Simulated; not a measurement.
# Co, PBE: a self-consistent calculation at fixed positions

Program: an electronic-structure code (development build), plane waves with its own PAW datasets. The system is an isolated atom, molecule or cluster in a periodic box.

## Input

Lengths are in Å, energies in eV and positions fractional. Keys for the starting density, mixing and convergence are left out.

```yaml
crystal:
  lattice:
    - [7.224141, 0.0, 0.0]
    - [0.0, 6.274052, 0.0]
    - [0.0, 0.0, 7.733367]
  atoms:
    - { symbol: Co, position: [0.658559, 0.977904, 0.58359] }
kpoints:
  mp_grid: { grid: [1, 1, 1], shift: [0.0, 0.0, 0.0] }
magnetization:
  spin_polarized: false
scf:
  occupations: { method: fermi_dirac }
  lower_state_search: "off"
hamiltonian:
  pseudopotentials: { kind: paw }
  xc: pbe
basis:
  ecutwfc: 420
```

## Result

- Free energy: -5119.8677 eV per cell, -5119.8677 eV per atom (its zero depends on the PAW datasets)
- Energy extrapolated to zero smearing: -5119.5408 eV per cell
- Valence electrons: 17
- k-points at the start of the run: 1
- Spin: not polarised

Electrons near each atom are the smooth valence density's integral over a sphere (radii in Å: Co 1.39). The spheres may overlap, only waves up to 11 Å⁻¹ are summed, and the values aren't ionic charges.

| Atom | Electrons |
|---|---|
| Co 1 | 15.74 |

Long-wave Fourier components of the smooth valence density, as its integral over the cell times exp(-iG·r), in electrons:

| h k l | d, Å | Re | Im |
|---|---|---|---|
| 0 0 1 | 7.733 | -13.9 | 8.04 |
| 1 0 0 | 7.224 | -8.64 | 13.3 |
| 0 1 0 | 6.274 | 15.4 | 2.15 |
| 1 0 1 | 5.279 | 0.74 | -15.1 |
| 1 0 -1 | 5.279 | 13.5 | -6.86 |
| 0 1 1 | 4.872 | -13.7 | 5.59 |
| 0 1 -1 | 4.872 | -11.7 | -9.14 |
| 1 1 0 | 4.737 | -9.64 | 11.1 |
| 1 -1 0 | 4.737 | -6.22 | 13.3 |
| 1 1 1 | 4.039 | 2.64 | -13.9 |
| 1 1 -1 | 4.039 | 13.3 | -4.60 |
| 1 -1 1 | 4.039 | -1.26 | -14.0 |
| 1 -1 -1 | 4.039 | 11.6 | -8.08 |
| 0 0 2 | 3.867 | 6.93 | -12.1 |

This state isn't known to be the ground state.
